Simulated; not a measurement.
# Cl2B2N2H10, a composed functional: a self-consistent calculation at fixed positions

Program: an electronic-structure code (development build), plane waves with its own PAW datasets. The cell is strained, with displaced atoms. It was generated, and needn't be a real material.

## Input

Lengths are in Å, energies in eV and positions fractional. Keys for the starting density, mixing and convergence are left out.

```yaml
crystal:
  lattice:
    - [3.376024, 2.986723, 0.003809]
    - [3.380428, -2.991707, -0.00738]
    - [0.004417, -0.015663, -8.386351]
  atoms:
    - { symbol: Cl, position: [0.660234, 0.346225, 0.159171] }
    - { symbol: Cl, position: [0.333943, 0.676889, 0.649136] }
    - { symbol: B, position: [0.85795, 0.159052, 0.984231] }
    - { symbol: B, position: [0.159514, 0.850509, 0.473599] }
    - { symbol: "N", position: [0.093666, 0.91654, 0.046419] }
    - { symbol: "N", position: [0.875192, 0.118557, 0.556347] }
    - { symbol: H, position: [0.987895, 0.332523, 0.900561] }
    - { symbol: H, position: [0.004681, 0.703661, 0.400524] }
    - { symbol: H, position: [0.712751, 0.012723, 0.909882] }
    - { symbol: H, position: [0.322638, 0.946532, 0.408838] }
    - { symbol: H, position: [0.219395, 0.791028, 0.951911] }
    - { symbol: H, position: [0.762806, 0.21673, 0.459539] }
    - { symbol: H, position: [0.02868, 0.738447, 0.117572] }
    - { symbol: H, position: [0.99305, 0.251234, 0.624162] }
    - { symbol: H, position: [0.267664, 0.015084, 0.102024] }
    - { symbol: H, position: [0.746979, 0.998085, 0.598132] }
kpoints:
  mp_grid: { grid: [4, 4, 2], shift: [0.0, 0.5, 0.5] }
magnetization:
  spin_polarized: false
scf:
  occupations: { method: fermi_dirac }
  lower_state_search: "off"
hamiltonian:
  pseudopotentials: { kind: paw }
  xc:
    exchange: { pbe: { weight: 1.0, kappa: 0.46, mu: 0.1822 } }
    correlation: lyp
total_charge: 1
basis:
  ecutwfc: 420
```

## Result

- Free energy: -3367.8873 eV per cell, -210.4930 eV per atom (its zero depends on the PAW datasets)
- Energy extrapolated to zero smearing: -3367.7947 eV per cell
- Valence electrons: 39
- k-points at the start of the run: 16
- Spin: not polarised

Electrons near each atom are the smooth valence density's integral over a sphere (radii in Å: Cl 1.28, B 1.15, N 1.02, H 0.66). The spheres may overlap, only waves up to 11 Å⁻¹ are summed, and the values aren't ionic charges.

| Atom | Electrons |
|---|---|
| Cl 1 | 6.17 |
| Cl 2 | 6.21 |
| B 3 | 3.71 |
| B 4 | 3.58 |
| N 5 | 5.47 |
| N 6 | 5.56 |
| H 7 | 0.72 |
| H 8 | 0.76 |
| H 9 | 0.78 |
| H 10 | 0.90 |
| H 11 | 0.81 |
| H 12 | 0.92 |
| H 13 | 0.84 |
| H 14 | 0.92 |
| H 15 | 0.87 |
| H 16 | 1.17 |

Long-wave Fourier components of the smooth valence density, as its integral over the cell times exp(-iG·r), in electrons:

| h k l | d, Å | Re | Im |
|---|---|---|---|
| 0 0 1 | 8.386 | -0.24 | -0.07 |
| 0 1 0 | 4.481 | 6.63 | -0.26 |
| 1 0 0 | 4.474 | 6.20 | 0.48 |
| 0 0 2 | 4.193 | 9.68 | -11.8 |
| 0 1 1 | 3.958 | -2.89 | -1.96 |
| 1 0 -1 | 3.951 | -2.13 | 1.22 |
| 0 1 -1 | 3.946 | 3.12 | -2.84 |
| 1 0 1 | 3.944 | 3.87 | 1.94 |
| 1 1 0 | 3.378 | 19.0 | -0.71 |
| 1 1 1 | 3.135 | -0.26 | -0.43 |
| 1 1 -1 | 3.132 | -0.38 | -0.38 |
| 0 1 2 | 3.067 | 7.56 | 0.32 |
| 1 0 -2 | 3.063 | 7.05 | -0.74 |
| 1 0 2 | 3.056 | 7.95 | 0.67 |

This state isn't known to be the ground state.
